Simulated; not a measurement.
# ScB2Co3, PBE: a self-consistent calculation at fixed positions

Program: an electronic-structure code (development build), plane waves with its own PAW datasets. The cell is a slab in vacuum. It was generated, and needn't be a real material.

## Input

Lengths are in Å, energies in eV and positions fractional. Keys for the starting density, mixing and convergence are left out.

```yaml
crystal:
  lattice:
    - [4.747434, 0.0, 0.0]
    - [0.063191, 3.076313, 0.0]
    - [0.0, 0.0, 13.889478]
  atoms:
    - { symbol: Sc, position: [0.652117, 0.012746, 0.249548] }
    - { symbol: B, position: [0.592732, 0.018017, 0.058084] }
    - { symbol: B, position: [0.111564, 0.928647, 0.156934] }
    - { symbol: Co, position: [0.852036, 0.526264, 0.097629] }
    - { symbol: Co, position: [0.348202, 0.541245, 0.096106] }
    - { symbol: Co, position: [0.106698, 0.48759, 0.248697] }
kpoints:
  mp_grid: { grid: [4, 6, 1], shift: [0.0, 0.0, 0.0] }
magnetization:
  spin_polarized: false
scf:
  occupations: { method: fermi_dirac }
  lower_state_search: "off"
hamiltonian:
  pseudopotentials: { kind: paw }
  xc: pbe
basis:
  ecutwfc: 420
```

## Result

- Free energy: -17823.9256 eV per cell, -2970.6543 eV per atom (its zero depends on the PAW datasets)
- Energy extrapolated to zero smearing: -17823.8159 eV per cell
- Valence electrons: 68
- k-points at the start of the run: 14
- Spin: not polarised

Electrons near each atom are the smooth valence density's integral over a sphere (radii in Å: Sc 1.40, B 1.15, Co 1.39). The spheres may overlap, only waves up to 11 Å⁻¹ are summed, and the values aren't ionic charges.

| Atom | Electrons |
|---|---|
| Sc 1 | 9.58 |
| B 2 | 2.82 |
| B 3 | 3.39 |
| Co 4 | 17.29 |
| Co 5 | 17.41 |
| Co 6 | 17.00 |

Long-wave Fourier components of the smooth valence density, as its integral over the cell times exp(-iG·r), in electrons:

| h k l | d, Å | Re | Im |
|---|---|---|---|
| 0 0 1 | 13.889 | 31.9 | -49.9 |
| 0 0 2 | 6.945 | -13.7 | -34.4 |
| 1 0 0 | 4.746 | 7.04 | -2.81 |
| 0 0 3 | 4.630 | -9.33 | -7.68 |
| 1 0 1 | 4.491 | -3.69 | -7.70 |
| 1 0 -1 | 4.491 | 2.63 | 7.88 |
| 1 0 2 | 3.919 | -9.03 | 2.80 |
| 1 0 -2 | 3.919 | -7.91 | 4.10 |
| 0 0 4 | 3.472 | -0.92 | -17.1 |
| 1 0 3 | 3.314 | 0.71 | 8.42 |
| 1 0 -3 | 3.314 | -5.11 | -6.01 |
| 0 1 0 | 3.076 | -28.6 | 4.47 |
| 0 1 1 | 3.003 | -16.2 | 23.5 |
| 0 1 -1 | 3.003 | -20.4 | -14.3 |

This state isn't known to be the ground state.
